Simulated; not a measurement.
# O3Mn2Sr, a composed functional: a self-consistent calculation at fixed positions

Program: an electronic-structure code (development build), plane waves with its own PAW datasets. The cell is a known structure type with other elements put in, at an estimated volume. It was generated, and needn't be a real material.

## Input

Lengths are in Å, energies in eV and positions fractional. Keys for the starting density, mixing and convergence are left out.

```yaml
crystal:
  lattice:
    - [3.94113727, 0.0, 0.0]
    - [1.97056913, -5.79591719, 0.0]
    - [0.0, 0.0, -3.50133963]
  atoms:
    - { symbol: O, position: [0.5, 0.0, 0.0] }
    - { symbol: Mn, position: [0.3342, 0.3316, 0.0] }
    - { symbol: Mn, position: [0.6658, 0.6684, 0.0] }
    - { symbol: O, position: [0.1699, 0.6602, 0.0] }
    - { symbol: O, position: [0.8301, 0.3398, 0.0] }
    - { symbol: Sr, position: [0.0, 0.0, 0.5] }
kpoints:
  mp_grid: { grid: [5, 3, 5], shift: [0.5, 0.0, 0.0] }
magnetization:
  spin_polarized: false
scf:
  occupations: { method: fermi_dirac }
  lower_state_search: "off"
hamiltonian:
  pseudopotentials: { kind: paw }
  xc:
    exchange: { pbe: { weight: 1.0, kappa: 0.783, mu: 0.138 } }
    correlation: lyp
basis:
  ecutwfc: 420
```

## Result

- Free energy: -12920.1793 eV per cell, -2153.3632 eV per atom (its zero depends on the PAW datasets)
- Energy extrapolated to zero smearing: -12920.0191 eV per cell
- Valence electrons: 58
- k-points at the start of the run: 24
- Spin: not polarised

Electrons near each atom are the smooth valence density's integral over a sphere (radii in Å: O 0.95, Mn 1.40, Sr 1.40). The spheres may overlap, only waves up to 11 Å⁻¹ are summed, and the values aren't ionic charges.

| Atom | Electrons |
|---|---|
| O 1 | 5.69 |
| Mn 2 | 15.12 |
| Mn 3 | 15.12 |
| O 4 | 5.70 |
| O 5 | 5.70 |
| Sr 6 | 8.13 |

Long-wave Fourier components of the smooth valence density, as its integral over the cell times exp(-iG·r), in electrons:

| h k l | d, Å | Re | Im |
|---|---|---|---|
| 0 1 0 | 5.796 | -5.70 | 0.00 |
| 1 0 0 | 3.731 | -6.12 | 0.00 |
| 1 1 0 | 3.731 | -6.12 | 0.00 |
| 0 0 1 | 3.501 | 31.4 | 0.00 |
| 0 1 1 | 2.997 | -15.0 | 0.00 |
| 0 1 -1 | 2.997 | -15.0 | 0.00 |
| 0 2 0 | 2.898 | -5.52 | 0.00 |
| 1 2 0 | 2.759 | 11.3 | 0.00 |
| 1 -1 0 | 2.759 | 11.3 | 0.00 |
| 1 0 1 | 2.553 | -13.2 | 0.00 |
| 1 0 -1 | 2.553 | -13.2 | 0.00 |
| 1 1 1 | 2.553 | -13.2 | 0.00 |
| 1 1 -1 | 2.553 | -13.2 | 0.00 |
| 0 2 1 | 2.232 | -11.1 | 0.00 |

This state isn't known to be the ground state.
